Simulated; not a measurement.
# O3VCe, a composed functional: a self-consistent calculation at fixed positions

Program: an electronic-structure code (development build), plane waves with its own PAW datasets. The cell is a known structure type with other elements put in, at an estimated volume. It was generated, and needn't be a real material.

## Input

Lengths are in Å, energies in eV and positions fractional. Keys for the starting density, mixing and convergence are left out.

```yaml
crystal:
  lattice:
    - [3.946024, 0.0, 0.0]
    - [0.0, 3.946024, 0.0]
    - [0.0, 0.0, 3.946024]
  atoms:
    - { symbol: O, position: [0.5, 0.5, 0.0] }
    - { symbol: O, position: [0.0, 0.5, 0.5] }
    - { symbol: O, position: [0.5, 0.0, 0.5] }
    - { symbol: V, position: [0.5, 0.5, 0.5], spin: 2.0 }
    - { symbol: Ce, position: [0.0, 0.0, 0.0], spin: 1.0 }
kpoints:
  mp_grid: { grid: [5, 5, 5], shift: [0, 0, 0] }
magnetization:
  spin_polarized: true
scf:
  occupations: { method: fermi_dirac }
hamiltonian:
  pseudopotentials: { kind: paw }
  xc: { exchange: pbesol, correlation: pbesol, exx: { coeff: 0.292 } }
basis:
  ecutwfc: 420
```

## Result

- Free energy: -11107.2626 eV per cell, -2221.4525 eV per atom (its zero depends on the PAW datasets)
- Energy extrapolated to zero smearing: -11107.2626 eV per cell
- Valence electrons: 43
- k-points at the start of the run: 10
- Spin: collinear
- Total spin moment of the cell: about 3.0 μB

Electrons near each atom are the smooth valence density's integral over a sphere (radii in Å: O 0.95, V 1.40, Ce 1.40). The spheres may overlap, only waves up to 11 Å⁻¹ are summed, and the values aren't ionic charges. The spin moments are the program's own, from other spheres that don't overlap.

| Atom | Electrons | Spin moment, μB |
|---|---|---|
| O 1 | 5.75 | 0.01 |
| O 2 | 5.75 | 0.01 |
| O 3 | 5.75 | 0.01 |
| V 4 | 13.13 | 1.49 |
| Ce 5 | 9.06 | 1.00 |

Long-wave Fourier components of the smooth valence density, as the integral over the cell of the density times exp(-iG·r), in electrons:

| h k l | d, Å | Re | Im |
|---|---|---|---|
| 0 0 1 | 3.946 | -8.36 | 0.00 |
| 0 1 0 | 3.946 | -8.36 | 0.00 |
| 1 0 0 | 3.946 | -8.36 | 0.00 |
| 0 1 1 | 2.790 | 7.44 | 0.00 |
| 0 1 -1 | 2.790 | 7.53 | 0.00 |
| 1 0 1 | 2.790 | 7.53 | 0.00 |
| 1 0 -1 | 2.790 | 7.44 | 0.00 |
| 1 1 0 | 2.790 | 7.44 | 0.00 |
| 1 -1 0 | 2.790 | 7.53 | 0.00 |
| 1 1 1 | 2.278 | 6.70 | 0.00 |
| 1 1 -1 | 2.278 | 6.70 | 0.00 |
| 1 -1 1 | 2.278 | 6.63 | 0.00 |
| 1 -1 -1 | 2.278 | 6.70 | 0.00 |
| 0 0 2 | 1.973 | 16.0 | 0.00 |

A later search on this cell and these settings reached a lower state, so the state above isn't the ground state. A hybrid can settle in a wrong state on a partly filled d or f shell, so these values are doubtful.
